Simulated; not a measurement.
# As2Mn2Yb, PBE: a self-consistent calculation at fixed positions

Program: an electronic-structure code (development build), plane waves with its own PAW datasets. The cell matches entry 1525186 of the Crystallography Open Database, at 1.040 times its volume per atom.

## Input

Lengths are in Å, energies in eV and positions fractional. Keys for the starting density, mixing and convergence are left out.

```yaml
crystal:
  lattice:
    - [2.14063, 3.707677, 0.0]
    - [-2.14063, 3.707677, 0.0]
    - [0.0, 0.0, 7.055063]
  atoms:
    - { symbol: As, position: [0.3333, 0.3334, 0.26] }
    - { symbol: As, position: [0.6667, 0.6666, 0.74] }
    - { symbol: Mn, position: [0.3333, 0.3334, 0.62] }
    - { symbol: Mn, position: [0.6667, 0.6666, 0.38] }
    - { symbol: Yb, position: [0.0, 0.0, 0.0] }
kpoints:
  mp_grid: { grid: [5, 5, 3], shift: [0.0, 0.0, 0.0] }
magnetization:
  spin_polarized: false
scf:
  occupations: { method: fermi_dirac }
  lower_state_search: "off"
hamiltonian:
  pseudopotentials: { kind: paw }
  xc: pbe
basis:
  ecutwfc: 420
```

## Result

- Free energy: -31305.2056 eV per cell, -6261.0411 eV per atom (its zero depends on the PAW datasets)
- Energy extrapolated to zero smearing: -31305.0053 eV per cell
- Valence electrons: 84
- k-points at the start of the run: 24
- Spin: not polarised

Electrons near each atom are the smooth valence density's integral over a sphere (radii in Å: As 1.40, Mn 1.40, Yb 1.40). The spheres may overlap, only waves up to 11 Å⁻¹ are summed, and the values aren't ionic charges.

| Atom | Electrons |
|---|---|
| As 1 | 14.13 |
| As 2 | 14.13 |
| Mn 3 | 14.22 |
| Mn 4 | 14.22 |
| Yb 5 | 21.94 |

Long-wave Fourier components of the smooth valence density, as its integral over the cell times exp(-iG·r), in electrons:

| h k l | d, Å | Re | Im |
|---|---|---|---|
| 0 0 1 | 7.055 | -0.04 | 0.00 |
| 0 1 0 | 3.708 | -4.71 | 0.00 |
| 1 0 0 | 3.708 | -4.69 | 0.00 |
| 1 1 0 | 3.708 | -4.69 | 0.00 |
| 0 0 2 | 3.527 | -2.66 | 0.00 |
| 0 1 1 | 3.282 | 20.4 | 0.00 |
| 0 1 -1 | 3.282 | 31.3 | 0.00 |
| 1 0 1 | 3.282 | 20.4 | 0.00 |
| 1 0 -1 | 3.282 | 31.2 | 0.00 |
| 1 1 1 | 3.282 | 31.2 | 0.00 |
| 1 1 -1 | 3.282 | 20.4 | 0.00 |
| 0 1 2 | 2.556 | 9.03 | 0.00 |
| 0 1 -2 | 2.556 | 37.2 | 0.00 |
| 1 0 2 | 2.556 | 9.02 | 0.00 |

This state isn't known to be the ground state.
